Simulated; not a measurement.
# Rh4Ni4, a composed functional: a self-consistent calculation at fixed positions

Program: an electronic-structure code (development build), plane waves with its own PAW datasets. The cell is a known structure type with other elements put in, at an estimated volume. It was generated, and needn't be a real material.

## Input

Lengths are in Å, energies in eV and positions fractional. Keys for the starting density, mixing and convergence are left out.

```yaml
crystal:
  lattice:
    - [5.871278, 0.0, 0.0]
    - [0.0, 5.16455, 0.0]
    - [0.0, 0.0, 2.944699]
  atoms:
    - { symbol: Rh, position: [0.202, 0.007, 0.25] }
    - { symbol: Rh, position: [0.798, 0.993, 0.75] }
    - { symbol: Rh, position: [0.702, 0.493, 0.75] }
    - { symbol: Rh, position: [0.298, 0.507, 0.25] }
    - { symbol: Ni, position: [0.564, 0.191, 0.25] }
    - { symbol: Ni, position: [0.436, 0.809, 0.75] }
    - { symbol: Ni, position: [0.064, 0.309, 0.75] }
    - { symbol: Ni, position: [0.936, 0.691, 0.25] }
kpoints:
  mp_grid: { grid: [3, 4, 6], shift: [0.0, 0.0, 0.0] }
magnetization:
  spin_polarized: false
scf:
  occupations: { method: tetrahedron }
  lower_state_search: "off"
hamiltonian:
  pseudopotentials: { kind: paw }
  xc: { exchange: r2scan, correlation: pbesol }
basis:
  ecutwfc: 500
```

## Result

- Free energy: -49085.4594 eV per cell, -6135.6824 eV per atom (its zero depends on the PAW datasets)
- Valence electrons: 140
- k-points at the start of the run: 24
- Spin: not polarised

Electrons near each atom are the smooth valence density's integral over a sphere (radii in Å: Rh 1.40, Ni 1.38). The spheres may overlap, only waves up to 11 Å⁻¹ are summed, and the values aren't ionic charges.

| Atom | Electrons |
|---|---|
| Rh 1 | 17.00 |
| Rh 2 | 17.00 |
| Rh 3 | 17.00 |
| Rh 4 | 17.00 |
| Ni 5 | 18.75 |
| Ni 6 | 18.75 |
| Ni 7 | 18.75 |
| Ni 8 | 18.75 |

Long-wave Fourier components of the smooth valence density, as its integral over the cell times exp(-iG·r), in electrons:

| h k l | d, Å | Re | Im |
|---|---|---|---|
| 1 1 0 | 3.878 | -4.96 | 0.00 |
| 1 -1 0 | 3.878 | -4.96 | 0.00 |
| 2 0 0 | 2.936 | 2.70 | 0.00 |
| 1 0 1 | 2.632 | -16.3 | 0.00 |
| 1 0 -1 | 2.632 | 16.3 | 0.00 |
| 2 1 0 | 2.552 | -34.5 | 0.00 |
| 2 -1 0 | 2.552 | 34.5 | 0.00 |
| 1 2 0 | 2.364 | 9.74 | 0.00 |
| 1 -2 0 | 2.364 | -9.74 | 0.00 |
| 1 1 1 | 2.345 | 40.2 | 0.00 |
| 1 1 -1 | 2.345 | -40.2 | 0.00 |
| 1 -1 1 | 2.345 | -40.2 | 0.00 |
| 1 -1 -1 | 2.345 | 40.2 | 0.00 |
| 0 2 1 | 1.942 | -29.8 | 0.00 |

This state isn't known to be the ground state.
